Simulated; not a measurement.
# Sn4Pd4Sm4, PBE: a self-consistent calculation at fixed positions

Program: an electronic-structure code (development build), plane waves with its own PAW datasets. The cell matches entry 1522796 of the Crystallography Open Database, at 1.012 times its volume per atom.

## Input

Lengths are in Å, energies in eV and positions fractional. Keys for the starting density, mixing and convergence are left out.

```yaml
crystal:
  lattice:
    - [7.35416127, 0.0, 0.0]
    - [0.0, 4.6544562, 0.0]
    - [0.0, 0.0, 7.97662953]
  atoms:
    - { symbol: Sn, position: [0.301, 0.25, 0.41] }
    - { symbol: Sn, position: [0.199, 0.75, 0.91] }
    - { symbol: Sn, position: [0.801, 0.25, 0.09] }
    - { symbol: Sn, position: [0.699, 0.75, 0.59] }
    - { symbol: Pd, position: [0.199, 0.25, 0.09], spin: 1.0 }
    - { symbol: Pd, position: [0.301, 0.75, 0.59], spin: 1.0 }
    - { symbol: Pd, position: [0.699, 0.25, 0.41], spin: 1.0 }
    - { symbol: Pd, position: [0.801, 0.75, 0.91], spin: 1.0 }
    - { symbol: Sm, position: [0.0, 0.25, 0.7], spin: -5.0 }
    - { symbol: Sm, position: [0.5, 0.75, 0.2], spin: -5.0 }
    - { symbol: Sm, position: [0.5, 0.25, 0.8], spin: -5.0 }
    - { symbol: Sm, position: [0.0, 0.75, 0.3], spin: -5.0 }
kpoints:
  mp_grid: { grid: [3, 4, 3], shift: [0.0, 0.5, 0.0] }
magnetization:
  spin_polarized: true
scf:
  occupations: { method: methfessel_paxton, width: 0.0704 }
hamiltonian:
  pseudopotentials: { kind: paw }
  xc: pbe
basis:
  ecutwfc: 420
```

## Result

- Free energy: -84975.7501 eV per cell, -7081.3125 eV per atom (its zero depends on the PAW datasets)
- Energy extrapolated to zero smearing: -84975.7423 eV per cell
- Valence electrons: 192
- k-points at the start of the run: 8
- Spin: collinear
- Total spin moment of the cell: about -23.4 μB

Electrons near each atom are the smooth valence density's integral over a sphere (radii in Å: Sn 1.40, Pd 1.40, Sm 1.40). The spheres may overlap, only waves up to 11 Å⁻¹ are summed, and the values aren't ionic charges. The spin moments are the program's own, from other spheres that don't overlap.

| Atom | Electrons | Spin moment, μB |
|---|---|---|
| Sn 1 | 12.42 | -0.01 |
| Sn 2 | 12.42 | -0.01 |
| Sn 3 | 12.42 | -0.01 |
| Sn 4 | 12.42 | -0.01 |
| Pd 5 | 17.36 | 0.00 |
| Pd 6 | 17.36 | 0.00 |
| Pd 7 | 17.36 | 0.00 |
| Pd 8 | 17.36 | 0.00 |
| Sm 9 | 13.75 | -5.59 |
| Sm 10 | 13.75 | -5.59 |
| Sm 11 | 13.75 | -5.59 |
| Sm 12 | 13.75 | -5.59 |

Long-wave Fourier components of the smooth valence density, as its integral over the cell times exp(-iG·r), in electrons:

| h k l | d, Å | Re | Im |
|---|---|---|---|
| 1 0 1 | 5.407 | 13.1 | 0.00 |
| 1 0 -1 | 5.407 | 13.1 | 0.00 |
| 0 1 1 | 4.020 | -9.91 | 0.00 |
| 0 1 -1 | 4.020 | 9.91 | 0.00 |
| 0 0 2 | 3.988 | 5.44 | 0.00 |
| 2 0 0 | 3.677 | -32.3 | 0.00 |
| 1 1 1 | 3.527 | -12.2 | 0.00 |
| 1 1 -1 | 3.527 | -12.2 | 0.00 |
| 1 -1 1 | 3.527 | 12.2 | 0.00 |
| 1 -1 -1 | 3.527 | 12.2 | 0.00 |
| 1 0 2 | 3.506 | -13.0 | 0.00 |
| 1 0 -2 | 3.506 | 13.0 | 0.00 |
| 2 0 1 | 3.339 | -4.71 | 0.00 |
| 2 0 -1 | 3.339 | 4.71 | 0.00 |

A later search on this cell and these settings reached a state 4.6 meV per atom lower, so the state above isn't the ground state. An open f shell has many self-consistent states, and a run often ends in a higher one.
